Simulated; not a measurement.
# Ni3I, PBE: a self-consistent calculation at fixed positions

Program: an electronic-structure code (development build), plane waves with its own PAW datasets. The cell is a known structure type with other elements put in, then strained and with its atoms displaced. It was generated, and needn't be a real material.

## Input

Lengths are in Å, energies in eV and positions fractional. Keys for the starting density, mixing and convergence are left out.

```yaml
crystal:
  lattice:
    - [4.183432, -0.011899, -0.129908]
    - [-0.011899, 4.039013, -0.003336]
    - [-0.129908, -0.003336, 4.233749]
  atoms:
    - { symbol: Ni, position: [0.994958, 0.4842, 0.525426] }
    - { symbol: Ni, position: [0.493317, 0.005882, 0.506627] }
    - { symbol: Ni, position: [0.485916, 0.558082, 0.968092] }
    - { symbol: I, position: [0.957652, 0.975971, 0.965375] }
kpoints:
  mp_grid: { grid: [4, 5, 4], shift: [0.0, 0.0, 0.5] }
magnetization:
  spin_polarized: false
scf:
  occupations: { method: fermi_dirac }
  lower_state_search: "off"
hamiltonian:
  pseudopotentials: { kind: paw }
  xc: pbe
basis:
  ecutwfc: 420
```

## Result

- Free energy: -25028.9869 eV per cell, -6257.2467 eV per atom (its zero depends on the PAW datasets)
- Energy extrapolated to zero smearing: -25028.8369 eV per cell
- Valence electrons: 71
- k-points at the start of the run: 40
- Spin: not polarised

Electrons near each atom are the smooth valence density's integral over a sphere (radii in Å: Ni 1.38, I 1.40). The spheres may overlap, only waves up to 11 Å⁻¹ are summed, and the values aren't ionic charges.

| Atom | Electrons |
|---|---|
| Ni 1 | 17.24 |
| Ni 2 | 17.22 |
| Ni 3 | 17.31 |
| I 4 | 15.06 |

Long-wave Fourier components of the smooth valence density, as its integral over the cell times exp(-iG·r), in electrons:

| h k l | d, Å | Re | Im |
|---|---|---|---|
| 0 0 1 | 4.228 | -3.27 | 8.94 |
| 1 0 0 | 4.177 | -3.28 | 1.78 |
| 0 1 0 | 4.039 | -2.05 | 5.24 |
| 1 0 -1 | 3.068 | -3.23 | 0.58 |
| 0 1 -1 | 2.923 | -1.96 | 9.96 |
| 0 1 1 | 2.918 | -4.05 | 5.97 |
| 1 -1 0 | 2.912 | -4.95 | 6.90 |
| 1 1 0 | 2.895 | -4.84 | -1.55 |
| 1 0 1 | 2.884 | -4.05 | 2.41 |
| 1 -1 -1 | 2.446 | 44.1 | 4.81 |
| 1 1 -1 | 2.439 | 42.5 | 0.09 |
| 1 -1 1 | 2.353 | 40.2 | 7.52 |
| 1 1 1 | 2.341 | 41.7 | 2.89 |
| 0 0 2 | 2.114 | 37.8 | 2.81 |

This state isn't known to be the ground state.
